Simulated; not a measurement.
# C, a composed functional: a self-consistent calculation at fixed positions

Program: an electronic-structure code (development build), plane waves with its own PAW datasets. The system is an isolated atom, molecule or cluster in a periodic box.

## Input

Lengths are in Å, energies in eV and positions fractional. Keys for the starting density, mixing and convergence are left out.

```yaml
crystal:
  lattice:
    - [10.548015, 0.0, 0.0]
    - [0.0, 10.51848, 0.0]
    - [0.0, 0.0, 10.208852]
  atoms:
    - { symbol: C, position: [0.5, 0.5, 0.5], spin: 2.0 }
kpoints:
  mp_grid: { grid: [1, 1, 1], shift: [0.0, 0.0, 0.0] }
magnetization:
  spin_polarized: true
scf:
  occupations: { method: gaussian, width: 0.0535 }
hamiltonian:
  pseudopotentials: { kind: paw }
  xc:
    exchange: { pbe: { weight: 1.0, kappa: 0.483, mu: 0.2608 } }
    correlation: lda
basis:
  ecutwfc: 420
```

## Result

- Free energy: -248.6303 eV per cell, -248.6303 eV per atom (its zero depends on the PAW datasets)
- Energy extrapolated to zero smearing: -248.6303 eV per cell
- Valence electrons: 4
- k-points at the start of the run: 1 (the crystal's symmetry wasn't imposed)
- Spin: collinear
- Total spin moment of the cell: about 2.0 μB

Electrons near each atom are the smooth valence density's integral over a sphere (radii in Å: C 1.06). The spheres may overlap, only waves up to 11 Å⁻¹ are summed, and the values aren't ionic charges. The spin moments are the program's own, from other spheres that don't overlap.

| Atom | Electrons | Spin moment, μB |
|---|---|---|
| C 1 | 2.90 | 2.00 |

Long-wave Fourier components of the smooth valence density, as its integral over the cell times exp(-iG·r), in electrons:

| h k l | d, Å | Re | Im |
|---|---|---|---|
| 1 0 0 | 10.548 | -3.79 | 0.00 |
| 0 1 0 | 10.518 | -3.76 | 0.00 |
| 0 0 1 | 10.209 | -3.78 | 0.00 |
| 1 1 0 | 7.448 | 3.56 | 0.00 |
| 1 -1 0 | 7.448 | 3.56 | 0.00 |
| 1 0 1 | 7.336 | 3.65 | 0.00 |
| 1 0 -1 | 7.336 | 3.52 | 0.00 |
| 0 1 1 | 7.326 | 3.55 | 0.00 |
| 0 1 -1 | 7.326 | 3.55 | 0.00 |
| 1 1 1 | 6.017 | -3.44 | 0.00 |
| 1 1 -1 | 6.017 | -3.31 | 0.00 |
| 1 -1 1 | 6.017 | -3.43 | 0.00 |
| 1 -1 -1 | 6.017 | -3.31 | 0.00 |
| 2 0 0 | 5.274 | 3.25 | 0.00 |

This state isn't known to be the ground state.
